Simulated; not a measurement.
# S16Tl8Au4P4, r2SCAN: a self-consistent calculation at fixed positions

Program: an electronic-structure code (development build), plane waves with its own PAW datasets. The cell is a slab in vacuum. It was generated, and needn't be a real material.

## Input

Lengths are in Å, energies in eV and positions fractional. Keys for the starting density, mixing and convergence are left out.

```yaml
crystal:
  lattice:
    - [6.36102, 0.0, 0.0]
    - [-0.315231, -6.608233, 0.0]
    - [0.0, 0.0, 33.54322484]
  atoms:
    - { symbol: S, position: [0.829043, 0.57842, 0.46471617] }
    - { symbol: S, position: [0.816277, 0.631135, 0.72632044] }
    - { symbol: S, position: [0.108437, 0.048875, 0.33810017] }
    - { symbol: S, position: [0.051484, 0.120821, 0.60844115] }
    - { symbol: S, position: [0.126085, 0.535701, 0.34000335] }
    - { symbol: S, position: [0.08236, 0.593854, 0.60327987] }
    - { symbol: S, position: [0.833712, 0.060924, 0.4557556] }
    - { symbol: S, position: [0.790791, 0.115834, 0.7282519] }
    - { symbol: Tl, position: [0.408815, 0.797346, 0.437913] }
    - { symbol: Tl, position: [0.369701, 0.849119, 0.70470212] }
    - { symbol: Tl, position: [0.578321, 0.289228, 0.35994] }
    - { symbol: Tl, position: [0.538954, 0.328145, 0.62829847] }
    - { symbol: S, position: [0.287446, 0.742461, 0.27190441] }
    - { symbol: S, position: [0.240953, 0.810326, 0.53659398] }
    - { symbol: S, position: [0.694416, 0.257349, 0.26666929] }
    - { symbol: S, position: [0.625914, 0.332972, 0.54090304] }
    - { symbol: Au, position: [0.969296, 0.515754, 0.39992875] }
    - { symbol: Au, position: [0.956383, 0.58834, 0.67043075] }
    - { symbol: Au, position: [0.994076, 0.056865, 0.39663766] }
    - { symbol: Au, position: [0.959291, 0.084063, 0.66216925] }
    - { symbol: P, position: [0.26065, 0.755006, 0.33098151] }
    - { symbol: P, position: [0.225736, 0.807461, 0.59528149] }
    - { symbol: P, position: [0.699149, 0.276345, 0.47950882] }
    - { symbol: P, position: [0.62299, 0.356774, 0.74659562] }
    - { symbol: Tl, position: [0.776115, 0.747151, 0.27790771] }
    - { symbol: Tl, position: [0.743909, 0.789114, 0.54877181] }
    - { symbol: Tl, position: [0.199192, 0.278441, 0.25340438] }
    - { symbol: Tl, position: [0.171434, 0.30382, 0.51932556] }
    - { symbol: S, position: [0.538311, 0.806068, 0.35974599] }
    - { symbol: S, position: [0.485946, 0.830613, 0.62688071] }
    - { symbol: S, position: [0.440059, 0.283295, 0.44238779] }
    - { symbol: S, position: [0.356225, 0.342583, 0.70100887] }
kpoints:
  mp_grid: { grid: [3, 3, 1], shift: [0.5, 0.5, 0.0] }
magnetization:
  spin_polarized: false
scf:
  occupations: { method: cold, width: 0.0481 }
  lower_state_search: "off"
hamiltonian:
  pseudopotentials: { kind: paw }
  xc: r2scan
efield:
  axis: 3
  dipole_correction: true
  amplitude: 0.057
basis:
  ecutwfc: 500
```

## Result

- Free energy: -161852.1579 eV per cell, -5057.8799 eV per atom (its zero depends on the PAW datasets)
- Energy extrapolated to zero smearing: -161852.1601 eV per cell
- Valence electrons: 296
- k-points at the start of the run: 5
- Spin: not polarised

Electrons near each atom are the smooth valence density's integral over a sphere (radii in Å: S 1.32, Tl 1.40, Au 1.40, P 1.39). The spheres may overlap, only waves up to 11 Å⁻¹ are summed, and the values aren't ionic charges.

| Atom | Electrons |
|---|---|
| S 1 | 5.40 |
| S 2 | 5.58 |
| S 3 | 5.68 |
| S 4 | 6.09 |
| S 5 | 6.15 |
| S 6 | 6.08 |
| S 7 | 5.85 |
| S 8 | 5.43 |
| Tl 9 | 11.19 |
| Tl 10 | 11.19 |
| Tl 11 | 11.16 |
| Tl 12 | 11.17 |
| S 13 | 5.50 |
| S 14 | 5.52 |
| S 15 | 5.00 |
| S 16 | 5.31 |
| Au 17 | 17.96 |
| Au 18 | 18.09 |
| Au 19 | 18.20 |
| Au 20 | 18.33 |
| P 21 | 6.33 |
| P 22 | 6.36 |
| P 23 | 5.58 |
| P 24 | 4.65 |
| Tl 25 | 11.12 |
| Tl 26 | 11.17 |
| Tl 27 | 11.10 |
| Tl 28 | 11.17 |
| S 29 | 5.49 |
| S 30 | 5.56 |
| S 31 | 5.44 |
| S 32 | 5.23 |

Long-wave Fourier components of the smooth valence density, as the integral over the cell of the density times exp(-iG·r), in electrons:

| h k l | d, Å | Re | Im |
|---|---|---|---|
| 0 0 1 | 33.543 | -179 | -0.03 |
| 0 0 2 | 16.772 | -21.1 | -0.32 |
| 0 0 3 | 11.181 | 81.8 | -13.8 |
| 0 0 4 | 8.386 | -20.4 | 35.6 |
| 0 0 5 | 6.709 | -12.0 | -26.5 |
| 0 1 0 | 6.608 | -4.47 | -3.66 |
| 0 1 1 | 6.484 | -3.03 | 4.06 |
| 0 1 -1 | 6.484 | 5.99 | -0.97 |
| 1 0 0 | 6.354 | 36.0 | 7.81 |
| 1 0 1 | 6.243 | -32.7 | -4.91 |
| 1 0 -1 | 6.243 | -15.2 | -4.97 |
| 0 1 2 | 6.148 | 4.44 | -3.15 |
| 0 1 -2 | 6.148 | -2.41 | -0.93 |
| 1 0 2 | 5.942 | -3.88 | 0.37 |

This state isn't known to be the ground state.
